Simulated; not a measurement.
# Se2K2Cu2, PBE: a self-consistent calculation at fixed positions

Program: an electronic-structure code (development build), plane waves with its own PAW datasets. The cell matches entry 7221372 of the Crystallography Open Database, at 1.009 times its volume per atom.

## Input

Lengths are in Å, energies in eV and positions fractional. Keys for the starting density, mixing and convergence are left out.

```yaml
crystal:
  lattice:
    - [4.19227621, 0.0, 0.0]
    - [-2.0961381, 3.63062152, 0.0]
    - [0.0, 0.0, 9.56801794]
  atoms:
    - { symbol: Se, position: [0.3333, 0.6667, 0.25] }
    - { symbol: Se, position: [0.6666, 0.3333, 0.75] }
    - { symbol: K, position: [0.0, 0.0, 0.0] }
    - { symbol: K, position: [0.0, 0.0, 0.5] }
    - { symbol: Cu, position: [0.3333, 0.6667, 0.75] }
    - { symbol: Cu, position: [0.6666, 0.3333, 0.25] }
kpoints:
  mp_grid: { grid: [5, 5, 2], shift: [0.0, 0.0, 0.0] }
magnetization:
  spin_polarized: false
scf:
  occupations: { method: fermi_dirac, width: 0.0117 }
  lower_state_search: "off"
hamiltonian:
  pseudopotentials: { kind: paw }
  xc: pbe
basis:
  ecutwfc: 420
```

## Result

- Free energy: -27268.1360 eV per cell, -4544.6893 eV per atom (its zero depends on the PAW datasets)
- Energy extrapolated to zero smearing: -27268.1360 eV per cell
- Valence electrons: 88
- k-points at the start of the run: 18
- Spin: not polarised

Electrons near each atom are the smooth valence density's integral over a sphere (radii in Å: Se 1.40, K 1.40, Cu 1.40). The spheres may overlap, only waves up to 11 Å⁻¹ are summed, and the values aren't ionic charges.

| Atom | Electrons |
|---|---|
| Se 1 | 15.14 |
| Se 2 | 15.14 |
| K 3 | 7.78 |
| K 4 | 7.78 |
| Cu 5 | 18.56 |
| Cu 6 | 18.56 |

Long-wave Fourier components of the smooth valence density, as its integral over the cell times exp(-iG·r), in electrons:

| h k l | d, Å | Re | Im |
|---|---|---|---|
| 0 0 2 | 4.784 | -47.5 | 0.00 |
| 0 1 0 | 3.631 | -16.1 | 0.00 |
| 1 0 0 | 3.631 | -16.2 | -0.01 |
| 1 -1 0 | 3.631 | -16.2 | -0.01 |
| 0 1 1 | 3.394 | -6.17 | 0.00 |
| 0 1 -1 | 3.394 | 6.17 | 0.00 |
| 1 0 1 | 3.394 | 6.17 | 0.00 |
| 1 0 -1 | 3.394 | -6.17 | 0.00 |
| 1 -1 1 | 3.394 | -6.17 | 0.00 |
| 1 -1 -1 | 3.394 | 6.17 | 0.00 |
| 0 1 2 | 2.892 | 34.7 | 0.00 |
| 0 1 -2 | 2.892 | 34.7 | 0.00 |
| 1 0 2 | 2.892 | 34.7 | 0.01 |
| 1 0 -2 | 2.892 | 34.7 | 0.01 |

This state isn't known to be the ground state.
